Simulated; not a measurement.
# TiSi, HSE06: a self-consistent calculation at fixed positions

Program: an electronic-structure code (development build), plane waves with its own PAW datasets. The cell is a known structure type with other elements put in, at an estimated volume. It was generated, and needn't be a real material.

## Input

Lengths are in Å, energies in eV and positions fractional. Keys for the starting density, mixing and convergence are left out.

```yaml
crystal:
  lattice:
    - [3.16423226, 0.0, 0.0]
    - [-1.58211563, 2.74030951, 0.0]
    - [0.0, 0.0, 3.08451826]
  atoms:
    - { symbol: Ti, position: [0.0, 0.0, 0.0], spin: 1.0 }
    - { symbol: Si, position: [0.66667, 0.33333, 0.5], spin: 0.0 }
kpoints:
  mp_grid: { grid: [7, 7, 6], shift: [0, 0, 0] }
magnetization:
  spin_polarized: true
scf:
  occupations: { method: cold, width: 0.0465 }
hamiltonian:
  pseudopotentials: { kind: paw }
  xc: hse06
basis:
  ecutwfc: 420
```

## Result

- Free energy: -3134.8134 eV per cell, -1567.4067 eV per atom (its zero depends on the PAW datasets)
- Energy extrapolated to zero smearing: -3134.8135 eV per cell
- Valence electrons: 16
- k-points at the start of the run: 32
- Spin: collinear
- Total spin moment of the cell: about 0.8 μB

Electrons near each atom are the smooth valence density's integral over a sphere (radii in Å: Ti 1.40, Si 1.40). The spheres may overlap, only waves up to 11 Å⁻¹ are summed, and the values aren't ionic charges. The spin moments are the program's own, from other spheres that don't overlap.

| Atom | Electrons | Spin moment, μB |
|---|---|---|
| Ti 1 | 11.57 | 0.43 |
| Si 2 | 4.04 | 0.04 |

Long-wave Fourier components of the smooth valence density, as its integral over the cell times exp(-iG·r), in electrons:

| h k l | d, Å | Re | Im |
|---|---|---|---|
| 0 0 1 | 3.084 | 6.17 | 0.00 |
| 1 0 0 | 2.740 | 6.40 | 0.73 |
| 0 1 0 | 2.740 | 6.40 | -0.73 |
| 1 -1 0 | 2.740 | 6.40 | -0.73 |
| 1 0 1 | 2.049 | 4.91 | -0.02 |
| 1 0 -1 | 2.049 | 4.91 | -0.02 |
| 0 1 1 | 2.049 | 4.91 | 0.02 |
| 0 1 -1 | 2.049 | 4.91 | 0.02 |
| 1 -1 1 | 2.049 | 4.91 | 0.02 |
| 1 -1 -1 | 2.049 | 4.91 | 0.02 |
| 2 -1 0 | 1.582 | 3.23 | 0.00 |
| 1 1 0 | 1.582 | 3.23 | 0.00 |
| 1 -2 0 | 1.582 | 3.23 | 0.00 |
| 0 0 2 | 1.542 | 2.93 | 0.00 |

This state isn't known to be the ground state.
